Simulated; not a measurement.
# F6CdPd, a composed functional: a self-consistent calculation at fixed positions

Program: an electronic-structure code (development build), plane waves with its own PAW datasets. The cell is strained, with displaced atoms. It was generated, and needn't be a real material.

## Input

Lengths are in Å, energies in eV and positions fractional. Keys for the starting density, mixing and convergence are left out.

```yaml
crystal:
  lattice:
    - [5.068949, -0.103463, -0.158975]
    - [-2.624076, 4.629911, 0.085524]
    - [-2.71445, 1.584373, 4.984]
  atoms:
    - { symbol: F, position: [0.216826, 0.071507, 0.743068] }
    - { symbol: F, position: [0.910241, 0.389884, 0.773985] }
    - { symbol: F, position: [0.63631, 0.747273, 0.806269] }
    - { symbol: F, position: [0.70386, 0.920063, 0.217961] }
    - { symbol: F, position: [0.104737, 0.613929, 0.260883] }
    - { symbol: F, position: [0.436549, 0.258217, 0.237238] }
    - { symbol: Cd, position: [0.462358, 0.474269, 0.478441] }
    - { symbol: Pd, position: [0.994472, 0.984611, 0.030246] }
kpoints:
  mp_grid: { grid: [5, 4, 4], shift: [0.0, 0.5, 0.5] }
magnetization:
  spin_polarized: false
scf:
  occupations: { method: fermi_dirac }
  lower_state_search: "off"
hamiltonian:
  pseudopotentials: { kind: paw }
  xc:
    exchange: { pbe: { weight: 1.0, kappa: 0.639, mu: 0.2264 } }
    correlation: pbesol
basis:
  ecutwfc: 420
```

## Result

- Free energy: -20099.4745 eV per cell, -2512.4343 eV per atom (its zero depends on the PAW datasets)
- Energy extrapolated to zero smearing: -20099.4673 eV per cell
- Valence electrons: 80
- k-points at the start of the run: 40
- Spin: not polarised

Electrons near each atom are the smooth valence density's integral over a sphere (radii in Å: F 0.96, Cd 1.40, Pd 1.40). The spheres may overlap, only waves up to 11 Å⁻¹ are summed, and the values aren't ionic charges.

| Atom | Electrons |
|---|---|
| F 1 | 6.59 |
| F 2 | 6.61 |
| F 3 | 6.66 |
| F 4 | 6.60 |
| F 5 | 6.73 |
| F 6 | 6.64 |
| Cd 7 | 18.89 |
| Pd 8 | 17.32 |

Long-wave Fourier components of the smooth valence density, as its integral over the cell times exp(-iG·r), in electrons:

| h k l | d, Å | Re | Im |
|---|---|---|---|
| 0 0 1 | 4.895 | 2.14 | -5.27 |
| 1 -1 -1 | 4.375 | -1.08 | 0.89 |
| 0 1 0 | 4.367 | -0.76 | -0.86 |
| 1 0 0 | 4.116 | -1.79 | -1.54 |
| 0 1 1 | 3.885 | 29.7 | 5.15 |
| 1 0 -1 | 3.835 | 28.1 | 2.92 |
| 1 -1 0 | 3.748 | 28.2 | 0.29 |
| 1 -1 -2 | 2.926 | 25.6 | 2.90 |
| 0 1 -1 | 2.862 | 22.4 | 4.33 |
| 1 0 1 | 2.736 | 18.9 | 10.3 |
| 1 -2 -1 | 2.659 | 5.27 | -3.12 |
| 1 1 0 | 2.567 | 8.43 | 6.18 |
| 2 -1 -1 | 2.529 | 7.59 | 3.30 |
| 1 0 -2 | 2.497 | -1.91 | 3.53 |

This state isn't known to be the ground state.
